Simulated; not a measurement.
# Ba4OSb2, a composed functional: a self-consistent calculation at fixed positions

Program: an electronic-structure code (development build), plane waves with its own PAW datasets. The cell matches entry 8104197 of the Crystallography Open Database, at 0.999 times its volume per atom.

## Input

Lengths are in Å, energies in eV and positions fractional. Keys for the starting density, mixing and convergence are left out.

```yaml
crystal:
  lattice:
    - [0.0, 5.114412, 0.0]
    - [5.114412, 0.0, 0.0]
    - [2.557206, 2.557206, -8.970215]
  atoms:
    - { symbol: Ba, position: [0.32751, 0.32751, 0.34498] }
    - { symbol: Ba, position: [0.67249, 0.67249, 0.65502] }
    - { symbol: O, position: [0.5, 0.5, 0.0] }
    - { symbol: Sb, position: [0.1368, 0.1368, 0.7264] }
    - { symbol: Sb, position: [0.8632, 0.8632, 0.2736] }
    - { symbol: Ba, position: [0.5, 0.0, 0.0] }
    - { symbol: Ba, position: [0.0, 0.5, 0.0] }
kpoints:
  mp_grid: { grid: [3, 3, 1], shift: [0, 0, 0] }
magnetization:
  spin_polarized: false
scf:
  occupations: { method: fermi_dirac }
hamiltonian:
  pseudopotentials: { kind: paw }
  xc:
    exchange: pbe
    correlation: pbe
    exx: { coeff: 0.404, omega: 0.158 }
basis:
  ecutwfc: 420
```

## Result

The hybrid ran on the mesh above. Its free energy and density were then corrected to a 4×4×2 mesh, by adding the change that a PBE run showed between the two meshes.

- Free energy: -37388.7733 eV per cell, -5341.2533 eV per atom (its zero depends on the PAW datasets)
- Valence electrons: 76
- k-points at the start of the run: 4
- Spin: not polarised

Electrons near each atom are the smooth valence density's integral over a sphere (radii in Å: Ba 1.40, O 0.95, Sb 1.40). The spheres may overlap, only waves up to 11 Å⁻¹ are summed, and the values aren't ionic charges.

| Atom | Electrons |
|---|---|
| Ba 1 | 7.32 |
| Ba 2 | 7.32 |
| O 3 | 5.70 |
| Sb 4 | 13.23 |
| Sb 5 | 13.23 |
| Ba 6 | 7.44 |
| Ba 7 | 7.44 |

Long-wave Fourier components of the smooth valence density, as its integral over the cell times exp(-iG·r), in electrons:

| h k l | d, Å | Re | Im |
|---|---|---|---|
| 0 0 1 | 8.970 | 9.36 | 0.00 |
| 0 1 0 | 4.918 | 4.51 | 0.00 |
| 0 1 1 | 4.918 | 4.51 | 0.00 |
| 1 0 0 | 4.918 | 4.51 | 0.00 |
| 1 0 1 | 4.918 | 4.51 | 0.00 |
| 0 0 2 | 4.485 | -9.54 | 0.00 |
| 0 1 2 | 3.887 | -13.8 | 0.00 |
| 0 1 -1 | 3.887 | -13.8 | 0.00 |
| 1 0 2 | 3.887 | -13.8 | 0.00 |
| 1 0 -1 | 3.887 | -13.8 | 0.00 |
| 1 1 1 | 3.616 | 25.8 | 0.00 |
| 1 -1 0 | 3.616 | 25.8 | 0.00 |
| 1 1 0 | 3.354 | -10.8 | 0.00 |
| 1 1 2 | 3.354 | -10.8 | 0.00 |

This state isn't known to be the ground state.
